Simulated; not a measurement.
# Te2U2, PBE: a self-consistent calculation at fixed positions

Program: an electronic-structure code (development build), plane waves with its own PAW datasets. The cell matches entry 1540039 of the Crystallography Open Database, at 1.011 times its volume per atom.

## Input

Lengths are in Å, energies in eV and positions fractional. Keys for the starting density, mixing and convergence are left out.

```yaml
crystal:
  lattice:
    - [0.0, 3.0875612, 3.0875612]
    - [6.1751224, 0.0, 6.1751224]
    - [3.0875612, 3.0875612, 0.0]
  atoms:
    - { symbol: Te, position: [0.0, 0.0, 0.0] }
    - { symbol: Te, position: [0.0, 0.5, 0.0] }
    - { symbol: U, position: [0.5, 0.25, 0.5], spin: 2, spin_axis: [-0.37322, -0.37144, 0.85014] }
    - { symbol: U, position: [0.5, 0.75, 0.5], spin: 2, spin_axis: [-0.97811, 0.04243, -0.20373] }
kpoints:
  mp_grid: { grid: [5, 3, 5], shift: [0.0, 0.0, 0.0] }
magnetization:
  noncollinear: true
  spin_orbit: false
scf:
  occupations: { method: fermi_dirac }
hamiltonian:
  pseudopotentials: { kind: paw }
  xc: pbe
basis:
  ecutwfc: 420
```

## Result

- Free energy: -42142.8775 eV per cell, -10535.7194 eV per atom (its zero depends on the PAW datasets)
- Energy extrapolated to zero smearing: -42142.6468 eV per cell
- Valence electrons: 60
- k-points at the start of the run: 24
- Spin: spinor wavefunctions
- Total spin moment of the cell: about (-5.3, -1.3, 2.5) μB

Electrons near each atom are the smooth valence density's integral over a sphere (radii in Å: Te 1.40, U 1.40). The spheres may overlap, only waves up to 11 Å⁻¹ are summed, and the values aren't ionic charges. The spin moments are the program's own, under a smooth weight round each atom that overlaps its neighbours', so an atom can show some of a neighbour's spin and they needn't add up to the total.

| Atom | Electrons | Spin moment (x, y, z), μB |
|---|---|---|
| Te 1 | 14.33 | 0.01, 0.00, 0.00 |
| Te 2 | 14.33 | 0.01, 0.00, 0.00 |
| U 3 | 10.94 | -1.92, -0.47, 0.93 |
| U 4 | 10.94 | -1.93, -0.46, 0.91 |

Long-wave Fourier components of the smooth valence density, as the integral over the cell of the density times exp(-iG·r), in electrons:

| h k l | d, Å | Re | Im |
|---|---|---|---|
| 0 0 1 | 3.565 | 7.45 | 0.00 |
| 0 2 0 | 3.565 | 7.44 | 0.00 |
| 1 0 0 | 3.565 | 7.45 | 0.00 |
| 1 2 1 | 3.565 | 7.44 | 0.00 |
| 0 2 1 | 3.088 | 30.7 | 0.00 |
| 1 0 1 | 3.088 | 30.7 | 0.00 |
| 1 2 0 | 3.088 | 30.7 | 0.00 |
| 0 2 -1 | 2.183 | 19.1 | 0.00 |
| 1 0 -1 | 2.183 | 19.0 | 0.00 |
| 1 2 2 | 2.183 | 19.1 | 0.00 |
| 1 4 1 | 2.183 | 19.0 | 0.00 |
| 1 -2 0 | 2.183 | 19.1 | 0.00 |
| 2 2 1 | 2.183 | 19.1 | 0.00 |
| 0 2 2 | 1.862 | 7.42 | 0.00 |

This state isn't known to be the ground state. An open f shell has many self-consistent states, and a run often ends in a higher one.
